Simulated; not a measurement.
# HoAu2, a composed functional: a self-consistent calculation at fixed positions

Program: an electronic-structure code (development build), plane waves with its own PAW datasets. The cell is a known structure type with other elements put in, at an estimated volume. It was generated, and needn't be a real material.

## Input

Lengths are in Å, energies in eV and positions fractional. Keys for the starting density, mixing and convergence are left out.

```yaml
crystal:
  lattice:
    - [0.0, 3.000086, 3.000086]
    - [3.000086, 0.0, 3.000086]
    - [3.000086, 3.000086, 0.0]
  atoms:
    - { symbol: Ho, position: [0.0, 0.0, 0.0] }
    - { symbol: Au, position: [0.25, 0.25, 0.25] }
    - { symbol: Au, position: [0.75, 0.75, 0.75] }
kpoints:
  mp_grid: { grid: [5, 5, 5], shift: [0.0, 0.0, 0.0] }
magnetization:
  spin_polarized: false
scf:
  occupations: { method: fermi_dirac }
  lower_state_search: "off"
hamiltonian:
  pseudopotentials: { kind: paw }
  xc: { exchange: { pbe: 0.66, b88: 0.34 }, correlation: pbesol }
basis:
  ecutwfc: 420
```

## Result

- Free energy: -37697.5834 eV per cell, -12565.8611 eV per atom (its zero depends on the PAW datasets)
- Energy extrapolated to zero smearing: -37697.2752 eV per cell
- Valence electrons: 59
- k-points at the start of the run: 10
- Spin: not polarised

Electrons near each atom are the smooth valence density's integral over a sphere (radii in Å: Ho 1.40, Au 1.40). The spheres may overlap, only waves up to 11 Å⁻¹ are summed, and the values aren't ionic charges.

| Atom | Electrons |
|---|---|
| Ho 1 | 19.78 |
| Au 2 | 18.24 |
| Au 3 | 18.24 |

Long-wave Fourier components of the smooth valence density, as its integral over the cell times exp(-iG·r), in electrons:

| h k l | d, Å | Re | Im |
|---|---|---|---|
| 0 1 0 | 3.464 | 14.9 | 0.00 |
| 1 0 0 | 3.464 | 14.9 | 0.00 |
| 0 0 1 | 3.464 | 14.9 | 0.00 |
| 1 1 1 | 3.464 | 14.9 | 0.00 |
| 0 1 1 | 3.000 | -9.78 | 0.00 |
| 1 0 1 | 3.000 | -9.78 | 0.00 |
| 1 1 0 | 3.000 | -9.78 | 0.00 |
| 1 -1 0 | 2.121 | 25.6 | 0.00 |
| 0 1 -1 | 2.121 | 25.6 | 0.00 |
| 1 0 -1 | 2.121 | 25.6 | 0.00 |
| 1 2 1 | 2.121 | 25.6 | 0.00 |
| 2 1 1 | 2.121 | 25.6 | 0.00 |
| 1 1 2 | 2.121 | 25.6 | 0.00 |
| 0 2 1 | 1.809 | 8.15 | 0.00 |

This state isn't known to be the ground state.
